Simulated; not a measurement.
# HCl6, a composed functional: a self-consistent calculation at fixed positions

Program: an electronic-structure code (development build), plane waves with its own PAW datasets. The cell is a known structure type with other elements put in, at an estimated volume. It was generated, and needn't be a real material.

## Input

Lengths are in Å, energies in eV and positions fractional. Keys for the starting density, mixing and convergence are left out.

```yaml
crystal:
  lattice:
    - [2.969402, 5.143153, 0.0]
    - [-2.969402, 5.143153, 0.0]
    - [-2.969402, 1.714381, 5.423744]
  atoms:
    - { symbol: H, position: [0.0, 0.0, 0.0] }
    - { symbol: Cl, position: [0.375, 0.84, 0.24] }
    - { symbol: Cl, position: [0.785, 0.135, 0.24] }
    - { symbol: Cl, position: [0.08, 0.545, 0.24] }
    - { symbol: Cl, position: [0.625, 0.16, 0.76] }
    - { symbol: Cl, position: [0.215, 0.865, 0.76] }
    - { symbol: Cl, position: [0.92, 0.455, 0.76] }
kpoints:
  mp_grid: { grid: [4, 4, 4], shift: [0.0, 0.0, 0.0] }
magnetization:
  spin_polarized: false
scf:
  occupations: { method: fermi_dirac }
  lower_state_search: "off"
hamiltonian:
  pseudopotentials: { kind: paw }
  xc:
    exchange: { pbe: { weight: 1.0, kappa: 1.255, mu: 0.1154 } }
    correlation: pbesol
basis:
  ecutwfc: 420
```

## Result

- Free energy: -6368.2723 eV per cell, -909.7532 eV per atom (its zero depends on the PAW datasets)
- Energy extrapolated to zero smearing: -6367.9921 eV per cell
- Valence electrons: 43
- k-points at the start of the run: 14
- Spin: not polarised

Electrons near each atom are the smooth valence density's integral over a sphere (radii in Å: H 0.66, Cl 1.28). The spheres may overlap, only waves up to 11 Å⁻¹ are summed, and the values aren't ionic charges.

| Atom | Electrons |
|---|---|
| H 1 | 0.35 |
| Cl 2 | 5.86 |
| Cl 3 | 5.86 |
| Cl 4 | 5.86 |
| Cl 5 | 5.86 |
| Cl 6 | 5.86 |
| Cl 7 | 5.86 |

Long-wave Fourier components of the smooth valence density, as its integral over the cell times exp(-iG·r), in electrons:

| h k l | d, Å | Re | Im |
|---|---|---|---|
| 0 0 1 | 5.424 | 2.86 | 0.00 |
| 0 1 1 | 4.904 | 4.81 | 0.00 |
| 1 0 0 | 4.904 | 4.81 | 0.00 |
| 1 1 0 | 4.904 | 4.81 | 0.00 |
| 1 0 -1 | 4.347 | 2.98 | 0.00 |
| 1 1 1 | 4.347 | 2.98 | 0.00 |
| 0 1 0 | 4.347 | 2.98 | 0.00 |
| 0 1 2 | 3.191 | -0.90 | 0.00 |
| 1 1 -1 | 3.191 | -0.90 | 0.00 |
| 1 0 1 | 3.191 | -0.90 | 0.00 |
| 2 1 0 | 2.969 | -8.89 | 0.00 |
| 1 2 1 | 2.969 | -8.89 | 0.00 |
| 1 -1 -1 | 2.969 | -8.89 | 0.00 |
| 1 0 -2 | 2.750 | -1.74 | 0.00 |

This state isn't known to be the ground state.
